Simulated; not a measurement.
# O6Cr2, LDA with spin-orbit coupling: a self-consistent calculation at fixed positions

Program: an electronic-structure code (development build), plane waves with its own PAW datasets. The cell is strained, with displaced atoms. It was generated, and needn't be a real material.

## Input

Lengths are in Å, energies in eV and positions fractional. Keys for the starting density, mixing and convergence are left out.

```yaml
crystal:
  lattice:
    - [2.4130981, 4.3383687, 0.04618169]
    - [2.43832506, -4.35248719, -0.05077996]
    - [0.00551427, -0.06507547, -5.81193004]
  atoms:
    - { symbol: O, position: [0.13806156, 0.4497893, 0.75269706] }
    - { symbol: O, position: [0.47282163, 0.14541458, 0.25025887] }
    - { symbol: Cr, position: [0.90149009, 0.10123234, 0.75276337], spin: 3, spin_axis: [0.00095, -0.0112, -0.99994] }
    - { symbol: Cr, position: [0.09807898, 0.89589381, 0.25045563], spin: 3, spin_axis: [0.00095, -0.0112, -0.99994] }
    - { symbol: O, position: [0.88367174, 0.8801639, 0.00559626] }
    - { symbol: O, position: [0.88113236, 0.87457578, 0.50199497] }
    - { symbol: O, position: [0.66760436, 0.21835663, 0.74754984] }
    - { symbol: O, position: [0.20536359, 0.65794625, 0.25212919] }
kpoints:
  mp_grid: { grid: [4, 4, 3], shift: [0.0, 0.0, 0.0] }
magnetization:
  noncollinear: true
  spin_orbit: true
scf:
  occupations: { method: fermi_dirac, width: 0.0444 }
hamiltonian:
  pseudopotentials: { kind: paw_fr }
  xc: lda
basis:
  ecutwfc: 420
```

## Result

- Free energy: -9971.4774 eV per cell, -1246.4347 eV per atom (its zero depends on the PAW datasets)
- Energy extrapolated to zero smearing: -9971.4774 eV per cell
- Valence electrons: 64
- k-points at the start of the run: 48
- Spin: spinor wavefunctions, with every site's spin moment under 0.01 μB

Electrons near each atom are the smooth valence density's integral over a sphere (radii in Å: O 0.95, Cr 1.40). The spheres may overlap, only waves up to 11 Å⁻¹ are summed, and the values aren't ionic charges.

| Atom | Electrons |
|---|---|
| O 1 | 5.76 |
| O 2 | 5.59 |
| Cr 3 | 16.80 |
| Cr 4 | 16.61 |
| O 5 | 5.69 |
| O 6 | 5.63 |
| O 7 | 5.68 |
| O 8 | 5.70 |

Long-wave Fourier components of the smooth valence density, as its integral over the cell times exp(-iG·r), in electrons:

| h k l | d, Å | Re | Im |
|---|---|---|---|
| 0 0 1 | 5.811 | 0.08 | -0.17 |
| 1 -1 0 | 4.345 | 2.83 | -0.32 |
| 0 1 0 | 4.246 | 21.3 | 0.95 |
| 1 0 0 | 4.226 | 22.4 | 1.74 |
| 1 -1 -1 | 3.517 | 25.0 | -0.13 |
| 0 1 1 | 3.449 | 18.5 | -4.10 |
| 1 -1 1 | 3.443 | -24.4 | 0.85 |
| 1 0 -1 | 3.433 | 17.5 | -4.01 |
| 0 1 -1 | 3.408 | -18.1 | 3.59 |
| 1 0 1 | 3.402 | -16.9 | 3.98 |
| 0 0 2 | 2.905 | -26.4 | 0.08 |
| 1 -2 0 | 2.493 | 4.97 | -13.9 |
| 2 -1 0 | 2.481 | 6.48 | 13.1 |
| 1 -1 -2 | 2.441 | 13.5 | 0.02 |

This state isn't known to be the ground state.
